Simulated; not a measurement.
# Ge2Lu2Au2, HSE06: a self-consistent calculation at fixed positions

Program: an electronic-structure code (development build), plane waves with its own PAW datasets. The cell is strained, with displaced atoms. It was generated, and needn't be a real material.

## Input

Lengths are in Å, energies in eV and positions fractional. Keys for the starting density, mixing and convergence are left out.

```yaml
crystal:
  lattice:
    - [4.598274, -0.126263, -0.103198]
    - [-2.408484, 3.866977, -0.038333]
    - [-0.167706, -0.168755, 6.970998]
  atoms:
    - { symbol: Ge, position: [0.343685, 0.715568, 0.260785] }
    - { symbol: Ge, position: [0.633746, 0.284692, 0.766749] }
    - { symbol: Lu, position: [0.066083, 0.042386, 0.027034] }
    - { symbol: Lu, position: [0.01592, 0.98325, 0.47388] }
    - { symbol: Au, position: [0.348651, 0.673089, 0.714381] }
    - { symbol: Au, position: [0.653389, 0.315656, 0.223129] }
kpoints:
  mp_grid: { grid: [3, 3, 2], shift: [0, 0, 0] }
magnetization:
  spin_polarized: false
scf:
  occupations: { method: gaussian, width: 0.2582 }
hamiltonian:
  pseudopotentials: { kind: paw }
  xc: hse06
basis:
  ecutwfc: 420
```

## Result

The hybrid ran on the mesh above. Its free energy and density were then corrected to a 5×5×3 mesh, by adding the change that a PBE run showed between the two meshes.

- Free energy: -64363.4036 eV per cell, -10727.2339 eV per atom (its zero depends on the PAW datasets)
- Valence electrons: 116
- k-points at the start of the run: 10
- Spin: not polarised

Electrons near each atom are the smooth valence density's integral over a sphere (radii in Å: Ge 1.40, Lu 1.40, Au 1.40). The spheres may overlap, only waves up to 11 Å⁻¹ are summed, and the values aren't ionic charges.

| Atom | Electrons |
|---|---|
| Ge 1 | 13.26 |
| Ge 2 | 13.04 |
| Lu 3 | 22.90 |
| Lu 4 | 22.82 |
| Au 5 | 18.01 |
| Au 6 | 18.21 |

Long-wave Fourier components of the smooth valence density, as the integral over the cell of the density times exp(-iG·r), in electrons:

| h k l | d, Å | Re | Im |
|---|---|---|---|
| 0 0 1 | 6.959 | -0.47 | -7.80 |
| 1 -1 0 | 4.032 | 10.6 | -7.42 |
| 1 0 0 | 3.830 | 7.39 | -10.7 |
| 0 1 0 | 3.796 | 21.0 | -3.45 |
| 1 -1 -1 | 3.513 | 7.90 | -1.02 |
| 0 0 2 | 3.480 | -9.81 | -6.66 |
| 1 -1 1 | 3.464 | -7.41 | -8.83 |
| 1 0 -1 | 3.453 | -4.40 | 7.14 |
| 0 1 -1 | 3.404 | 3.05 | -6.24 |
| 1 0 1 | 3.266 | 1.33 | -6.86 |
| 0 1 1 | 3.265 | -3.14 | -19.3 |
| 1 0 -2 | 2.664 | 53.4 | -9.95 |
| 1 -1 -2 | 2.655 | 48.1 | -6.21 |
| 0 1 -2 | 2.631 | 41.6 | -4.53 |

This state isn't known to be the ground state.
